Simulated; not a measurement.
# Ca4Ga4Pt4C, PBE: a self-consistent calculation at fixed positions

Program: an electronic-structure code (development build), plane waves with its own PAW datasets. The cell is a crystal's, with a point defect. It was generated, and needn't be a real material.

## Input

Lengths are in Å, energies in eV and positions fractional. Keys for the starting density, mixing and convergence are left out.

```yaml
crystal:
  lattice:
    - [7.424519, 0.001508, -0.000403]
    - [0.00093, 4.57309, -0.001343]
    - [-0.000426, -0.002304, 7.838293]
  atoms:
    - { symbol: Ca, position: [0.013425, 0.237414, 0.703808] }
    - { symbol: Ca, position: [0.465109, 0.72866, 0.185435] }
    - { symbol: Ca, position: [0.521066, 0.264823, 0.801182] }
    - { symbol: Ca, position: [0.987712, 0.727731, 0.316267] }
    - { symbol: Ga, position: [0.175959, 0.262087, 0.063666] }
    - { symbol: Ga, position: [0.306209, 0.735962, 0.59941] }
    - { symbol: Ga, position: [0.678162, 0.199544, 0.390966] }
    - { symbol: Ga, position: [0.833024, 0.773755, 0.933031] }
    - { symbol: Pt, position: [0.299891, 0.238862, 0.417166] }
    - { symbol: Pt, position: [0.188533, 0.767082, 0.89032] }
    - { symbol: Pt, position: [0.813834, 0.230414, 0.096819] }
    - { symbol: Pt, position: [0.71853, 0.761953, 0.600927] }
    - { symbol: C, position: [0.981853, 0.291664, 0.405136] }
kpoints:
  mp_grid: { grid: [3, 4, 3], shift: [0.5, 0.0, 0.0] }
magnetization:
  spin_polarized: false
scf:
  occupations: { method: fermi_dirac }
hamiltonian:
  pseudopotentials: { kind: paw }
  xc: pbe
total_charge: 1
basis:
  ecutwfc: 420
```

## Result

- Free energy: -72759.9576 eV per cell, -5596.9198 eV per atom (its zero depends on the PAW datasets)
- Energy extrapolated to zero smearing: -72759.8584 eV per cell
- Valence electrons: 167
- k-points at the start of the run: 19
- Spin: not polarised

Electrons near each atom are the smooth valence density's integral over a sphere (radii in Å: Ca 1.40, Ga 1.40, Pt 1.40, C 1.06). The spheres may overlap, only waves up to 11 Å⁻¹ are summed, and the values aren't ionic charges.

| Atom | Electrons |
|---|---|
| Ca 1 | 8.56 |
| Ca 2 | 8.36 |
| Ca 3 | 8.36 |
| Ca 4 | 8.70 |
| Ga 5 | 11.92 |
| Ga 6 | 11.99 |
| Ga 7 | 12.00 |
| Ga 8 | 12.03 |
| Pt 9 | 16.82 |
| Pt 10 | 16.99 |
| Pt 11 | 16.95 |
| Pt 12 | 16.85 |
| C 13 | 3.48 |

Long-wave Fourier components of the smooth valence density, as its integral over the cell times exp(-iG·r), in electrons:

| h k l | d, Å | Re | Im |
|---|---|---|---|
| 0 0 1 | 7.838 | -1.32 | 0.89 |
| 1 0 0 | 7.425 | 10.3 | -0.74 |
| 1 0 -1 | 5.391 | 14.4 | 0.74 |
| 1 0 1 | 5.390 | 23.3 | 0.81 |
| 0 1 0 | 4.573 | 5.69 | -2.76 |
| 0 1 -1 | 3.951 | 27.3 | 0.82 |
| 0 1 1 | 3.949 | -27.0 | 1.94 |
| 0 0 2 | 3.919 | 17.8 | 3.22 |
| 1 1 0 | 3.894 | 1.10 | 5.76 |
| 1 -1 0 | 3.893 | -0.46 | 6.16 |
| 2 0 0 | 3.712 | -37.2 | 3.80 |
| 1 1 -1 | 3.489 | 13.7 | -3.09 |
| 1 -1 1 | 3.487 | -1.12 | 4.20 |
| 1 1 1 | 3.487 | 12.1 | 0.28 |

This state isn't known to be the ground state.
